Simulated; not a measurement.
# Rb, RPBE: a self-consistent calculation at fixed positions

Program: an electronic-structure code (development build), plane waves with its own PAW datasets. The system is an isolated atom, molecule or cluster in a periodic box.

## Input

Lengths are in Å, energies in eV and positions fractional. Keys for the starting density, mixing and convergence are left out.

```yaml
crystal:
  lattice:
    - [8.376694, 0.0, 0.0]
    - [0.0, 9.958371, 0.0]
    - [0.0, 0.0, 11.147974]
  atoms:
    - { symbol: Rb, position: [0.269549, 0.09415, 0.509578] }
kpoints:
  mp_grid: { grid: [1, 1, 1], shift: [0.0, 0.0, 0.0] }
magnetization:
  spin_polarized: false
scf:
  occupations: { method: fermi_dirac }
  lower_state_search: "off"
hamiltonian:
  pseudopotentials: { kind: paw }
  xc: rpbe
basis:
  ecutwfc: 420
```

## Result

- Free energy: -3273.6454 eV per cell, -3273.6454 eV per atom (its zero depends on the PAW datasets)
- Energy extrapolated to zero smearing: -3273.5761 eV per cell
- Valence electrons: 9
- k-points at the start of the run: 1
- Spin: not polarised

Electrons near each atom are the smooth valence density's integral over a sphere (radii in Å: Rb 1.40). The spheres may overlap, only waves up to 11 Å⁻¹ are summed, and the values aren't ionic charges.

| Atom | Electrons |
|---|---|
| Rb 1 | 7.42 |

Long-wave Fourier components of the smooth valence density, as its integral over the cell times exp(-iG·r), in electrons:

| h k l | d, Å | Re | Im |
|---|---|---|---|
| 0 0 1 | 11.148 | -8.22 | 0.49 |
| 0 1 0 | 9.958 | 6.68 | -4.49 |
| 1 0 0 | 8.377 | -0.94 | -7.59 |
| 0 1 1 | 7.427 | -5.97 | 4.55 |
| 0 1 -1 | 7.427 | -6.47 | 3.81 |
| 1 0 1 | 6.697 | 1.31 | 7.07 |
| 1 0 -1 | 6.697 | 0.45 | 7.18 |
| 1 1 0 | 6.410 | -4.64 | -5.35 |
| 1 -1 0 | 6.410 | 3.20 | -6.32 |
| 0 0 2 | 5.574 | 6.73 | -0.81 |
| 1 1 1 | 5.557 | 4.69 | 4.79 |
| 1 1 -1 | 5.557 | 4.08 | 5.32 |
| 1 -1 1 | 5.557 | -2.66 | 6.15 |
| 1 -1 -1 | 5.557 | -3.38 | 5.78 |

This state isn't known to be the ground state.
